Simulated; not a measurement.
# Ti4C2S2, r2SCAN: a self-consistent calculation at fixed positions

Program: an electronic-structure code (development build), plane waves with its own PAW datasets. The cell is a slab in vacuum. It was generated, and needn't be a real material.

## Input

Lengths are in Å, energies in eV and positions fractional. Keys for the starting density, mixing and convergence are left out.

```yaml
crystal:
  lattice:
    - [3.098387, 0.0, 0.0]
    - [-0.028651, -10.826221, 0.0]
    - [0.0, 0.0, 19.20009106]
  atoms:
    - { symbol: Ti, position: [0.645823, 0.114544, 0.49029265] }
    - { symbol: Ti, position: [0.098792, 0.606109, 0.54481585] }
    - { symbol: Ti, position: [0.506141, 0.379286, 0.49169135] }
    - { symbol: Ti, position: [0.103292, 0.902636, 0.55729377] }
    - { symbol: C, position: [0.098916, 0.990434, 0.44270623] }
    - { symbol: C, position: [0.052327, 0.477969, 0.4439378] }
    - { symbol: S, position: [0.092904, 0.256196, 0.54799083] }
    - { symbol: S, position: [0.638156, 0.775777, 0.49149432] }
kpoints:
  mp_grid: { grid: [6, 2, 1], shift: [0.0, 0.0, 0.0] }
magnetization:
  spin_polarized: false
scf:
  occupations: { method: fermi_dirac, width: 0.0211 }
  lower_state_search: "off"
hamiltonian:
  pseudopotentials: { kind: paw }
  xc: r2scan
efield:
  axis: 3
  dipole_correction: true
  amplitude: -0.067
basis:
  ecutwfc: 500
```

## Result

- Free energy: -12326.5217 eV per cell, -1540.8152 eV per atom (its zero depends on the PAW datasets)
- Energy extrapolated to zero smearing: -12326.5185 eV per cell
- Valence electrons: 68
- k-points at the start of the run: 8
- Spin: not polarised

Electrons near each atom are the smooth valence density's integral over a sphere (radii in Å: Ti 1.40, C 1.06, S 1.32). The spheres may overlap, only waves up to 11 Å⁻¹ are summed, and the values aren't ionic charges.

| Atom | Electrons |
|---|---|
| Ti 1 | 10.96 |
| Ti 2 | 10.58 |
| Ti 3 | 11.38 |
| Ti 4 | 10.76 |
| C 5 | 3.32 |
| C 6 | 3.46 |
| S 7 | 5.64 |
| S 8 | 5.35 |

Long-wave Fourier components of the smooth valence density, as the integral over the cell of the density times exp(-iG·r), in electrons:

| h k l | d, Å | Re | Im |
|---|---|---|---|
| 0 0 1 | 19.200 | -64.9 | 4.68 |
| 0 1 0 | 10.826 | 1.36 | -2.13 |
| 0 0 2 | 9.600 | 56.2 | -8.33 |
| 0 1 1 | 9.430 | -4.21 | 3.04 |
| 0 1 -1 | 9.430 | 2.01 | 1.94 |
| 0 1 2 | 7.183 | 6.14 | -4.36 |
| 0 1 -2 | 7.183 | -5.36 | -2.59 |
| 0 0 3 | 6.400 | -44.1 | 10.3 |
| 0 1 3 | 5.509 | -7.09 | 5.71 |
| 0 1 -3 | 5.509 | 8.15 | 4.00 |
| 0 2 0 | 5.413 | 5.43 | 2.98 |
| 0 2 1 | 5.210 | -5.15 | -4.46 |
| 0 2 -1 | 5.210 | -4.66 | -0.80 |
| 0 0 4 | 4.800 | 31.0 | -10.6 |

This state isn't known to be the ground state.
